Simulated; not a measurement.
# O4K2Sm2, PBE: a self-consistent calculation at fixed positions

Program: an electronic-structure code (development build), plane waves with its own PAW datasets. The cell is a known structure type with other elements put in, then strained and with its atoms displaced. It was generated, and needn't be a real material.

## Input

Lengths are in Å, energies in eV and positions fractional. Keys for the starting density, mixing and convergence are left out.

```yaml
crystal:
  lattice:
    - [1.821286, 3.071422, -0.019492]
    - [-1.754705, 3.032981, -0.033683]
    - [0.053404, -0.11553, 13.274731]
  atoms:
    - { symbol: O, position: [0.326831, 0.32225, 0.430106] }
    - { symbol: O, position: [0.667823, 0.665177, 0.927689] }
    - { symbol: O, position: [0.349253, 0.330596, 0.069672] }
    - { symbol: O, position: [0.664665, 0.66856, 0.570694] }
    - { symbol: K, position: [0.663188, 0.668162, 0.247036] }
    - { symbol: K, position: [0.34508, 0.327859, 0.750147] }
    - { symbol: Sm, position: [0.986406, 0.020971, 0.49967] }
    - { symbol: Sm, position: [0.987092, 0.005208, 0.005826] }
kpoints:
  mp_grid: { grid: [6, 6, 2], shift: [0.5, 0.5, 0.5] }
magnetization:
  spin_polarized: false
scf:
  occupations: { method: methfessel_paxton, width: 0.0482 }
  lower_state_search: "off"
hamiltonian:
  pseudopotentials: { kind: paw }
  xc: pbe
basis:
  ecutwfc: 420
```

## Result

- Free energy: -21833.9298 eV per cell, -2729.2412 eV per atom (its zero depends on the PAW datasets)
- Energy extrapolated to zero smearing: -21833.9289 eV per cell
- Valence electrons: 74
- k-points at the start of the run: 36
- Spin: not polarised

Electrons near each atom are the smooth valence density's integral over a sphere (radii in Å: O 0.95, K 1.40, Sm 1.40). The spheres may overlap, only waves up to 11 Å⁻¹ are summed, and the values aren't ionic charges.

| Atom | Electrons |
|---|---|
| O 1 | 5.67 |
| O 2 | 5.64 |
| O 3 | 5.69 |
| O 4 | 5.67 |
| K 5 | 7.85 |
| K 6 | 7.83 |
| Sm 7 | 14.04 |
| Sm 8 | 14.04 |

Long-wave Fourier components of the smooth valence density, as its integral over the cell times exp(-iG·r), in electrons:

| h k l | d, Å | Re | Im |
|---|---|---|---|
| 0 0 1 | 13.273 | 0.14 | -0.47 |
| 0 0 2 | 6.636 | 26.8 | -1.11 |
| 0 0 3 | 4.424 | -0.60 | -1.24 |
| 0 0 4 | 3.318 | 25.7 | -0.99 |
| 1 0 0 | 3.115 | 2.59 | 1.78 |
| 0 1 0 | 3.056 | 3.68 | -1.70 |
| 1 1 0 | 3.051 | 3.32 | -0.01 |
| 1 0 -1 | 3.033 | -2.24 | 0.90 |
| 1 0 1 | 3.031 | 1.30 | -0.17 |
| 0 1 -1 | 2.988 | -2.15 | 1.39 |
| 1 1 -1 | 2.985 | 2.69 | 1.39 |
| 0 1 1 | 2.968 | 1.64 | 0.53 |
| 1 1 1 | 2.962 | -1.37 | 0.93 |
| 1 0 -2 | 2.821 | 15.4 | 1.23 |

This state isn't known to be the ground state.
